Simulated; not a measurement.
# AgLi2Pb, HSE06: a self-consistent calculation at fixed positions

Program: an electronic-structure code (development build), plane waves with its own PAW datasets. The cell is strained, with displaced atoms. It was generated, and needn't be a real material.

## Input

Lengths are in Å, energies in eV and positions fractional. Keys for the starting density, mixing and convergence are left out.

```yaml
crystal:
  lattice:
    - [0.030088, 3.34328, 3.333586]
    - [3.500624, -0.034758, 3.398432]
    - [3.498088, 3.405589, -0.032222]
  atoms:
    - { symbol: Ag, position: [0.738022, 0.756613, 0.768582] }
    - { symbol: Li, position: [0.219024, 0.291329, 0.225362] }
    - { symbol: Pb, position: [0.959218, 0.023009, 0.011956] }
    - { symbol: Li, position: [0.505448, 0.462092, 0.510613] }
kpoints:
  mp_grid: { grid: [3, 3, 3], shift: [0, 0, 0] }
magnetization:
  spin_polarized: false
scf:
  occupations: { method: fermi_dirac }
hamiltonian:
  pseudopotentials: { kind: paw }
  xc: hse06
basis:
  ecutwfc: 420
```

## Result

The hybrid ran on the mesh above. Its free energy and density were then corrected to a 5×5×5 mesh, by adding the change that a PBE run showed between the two meshes.

- Free energy: -19914.5020 eV per cell, -4978.6255 eV per atom (its zero depends on the PAW datasets)
- Valence electrons: 39
- k-points at the start of the run: 14
- Spin: not polarised

Electrons near each atom are the smooth valence density's integral over a sphere (radii in Å: Ag 1.40, Li 1.40, Pb 1.40). The spheres may overlap, only waves up to 11 Å⁻¹ are summed, and the values aren't ionic charges.

| Atom | Electrons |
|---|---|
| Ag 1 | 18.05 |
| Li 2 | 2.60 |
| Pb 3 | 12.08 |
| Li 4 | 2.54 |

Long-wave Fourier components of the smooth valence density, as the integral over the cell of the density times exp(-iG·r), in electrons:

| h k l | d, Å | Re | Im |
|---|---|---|---|
| 0 1 0 | 3.987 | 7.50 | 11.0 |
| 0 0 1 | 3.983 | 9.53 | 12.2 |
| 1 1 1 | 3.931 | 5.97 | -12.6 |
| 1 0 0 | 3.886 | 6.31 | 15.1 |
| 0 1 1 | 3.484 | -5.36 | 0.87 |
| 1 0 1 | 3.391 | -5.31 | 1.21 |
| 1 1 0 | 3.381 | -5.37 | 1.01 |
| 1 1 2 | 2.440 | 19.4 | -1.81 |
| 1 2 1 | 2.438 | 19.3 | -1.60 |
| 0 1 -1 | 2.429 | 19.2 | 0.22 |
| 1 -1 0 | 2.420 | 18.7 | 3.72 |
| 1 0 -1 | 2.415 | 18.9 | 3.97 |
| 2 1 1 | 2.361 | 18.6 | 2.13 |
| 0 2 1 | 2.096 | 1.66 | -9.55 |

This state isn't known to be the ground state.
